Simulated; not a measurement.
# Cs2FeF6Na, r2SCAN: a self-consistent calculation at fixed positions

Program: an electronic-structure code (development build), plane waves with its own PAW datasets. The cell is a slab in vacuum. It was generated, and needn't be a real material.

## Input

Lengths are in Å, energies in eV and positions fractional. Keys for the starting density, mixing and convergence are left out.

```yaml
crystal:
  lattice:
    - [6.26669, 0.0, 0.0]
    - [-3.265755, 5.270359, 0.0]
    - [0.0, 0.0, 20.7522046]
  atoms:
    - { symbol: Cs, position: [0.347894, 0.61595, 0.46776776] }
    - { symbol: Cs, position: [0.016168, 0.946264, 0.58680455] }
    - { symbol: Fe, position: [0.008055, 0.923764, 0.40959504] }
    - { symbol: F, position: [0.528103, 0.920674, 0.57952709] }
    - { symbol: F, position: [0.880116, 0.107552, 0.45939002] }
    - { symbol: F, position: [0.876412, 0.660982, 0.45041175] }
    - { symbol: F, position: [0.512395, 0.451144, 0.58591687] }
    - { symbol: F, position: [0.341213, 0.130178, 0.4578742] }
    - { symbol: F, position: [0.050259, 0.441345, 0.59040496] }
    - { symbol: Na, position: [0.705451, 0.308635, 0.52710082] }
kpoints:
  mp_grid: { grid: [4, 4, 1], shift: [0.0, 0.5, 0.0] }
magnetization:
  spin_polarized: false
scf:
  occupations: { method: fermi_dirac, width: 0.0198 }
  lower_state_search: "off"
hamiltonian:
  pseudopotentials: { kind: paw }
  xc: r2scan
efield:
  axis: 3
  dipole_correction: true
  amplitude: -0.211
basis:
  ecutwfc: 500
```

## Result

- Free energy: -22205.5644 eV per cell, -2220.5564 eV per atom (its zero depends on the PAW datasets)
- Energy extrapolated to zero smearing: -22205.5513 eV per cell
- Valence electrons: 85
- k-points at the start of the run: 8
- Spin: not polarised

Electrons near each atom are the smooth valence density's integral over a sphere (radii in Å: Cs 1.40, Fe 1.40, F 0.96, Na 1.40). The spheres may overlap, only waves up to 11 Å⁻¹ are summed, and the values aren't ionic charges.

| Atom | Electrons |
|---|---|
| Cs 1 | 6.70 |
| Cs 2 | 6.68 |
| Fe 3 | 16.26 |
| F 4 | 6.58 |
| F 5 | 6.68 |
| F 6 | 6.84 |
| F 7 | 6.59 |
| F 8 | 6.67 |
| F 9 | 6.57 |
| Na 10 | 8.36 |

Long-wave Fourier components of the smooth valence density, as the integral over the cell of the density times exp(-iG·r), in electrons:

| h k l | d, Å | Re | Im |
|---|---|---|---|
| 0 0 1 | 20.752 | -76.4 | 0.99 |
| 0 0 2 | 10.376 | 53.4 | -0.56 |
| 0 0 3 | 6.917 | -23.6 | -1.98 |
| 1 -1 0 | 5.446 | 10.3 | -8.68 |
| 1 0 0 | 5.327 | 13.2 | 4.45 |
| 0 1 0 | 5.270 | 10.2 | 0.38 |
| 1 -1 1 | 5.267 | -13.5 | 0.05 |
| 1 -1 -1 | 5.267 | -2.65 | 15.5 |
| 0 0 4 | 5.188 | -4.11 | 6.16 |
| 1 0 1 | 5.160 | -11.6 | -13.5 |
| 1 0 -1 | 5.160 | -9.74 | 4.26 |
| 0 1 1 | 5.108 | -3.93 | -7.88 |
| 0 1 -1 | 5.108 | -13.1 | 9.20 |
| 1 -1 2 | 4.822 | 11.3 | 8.09 |

This state isn't known to be the ground state. Spin polarisation was switched off, and a magnetic state may lie much lower.
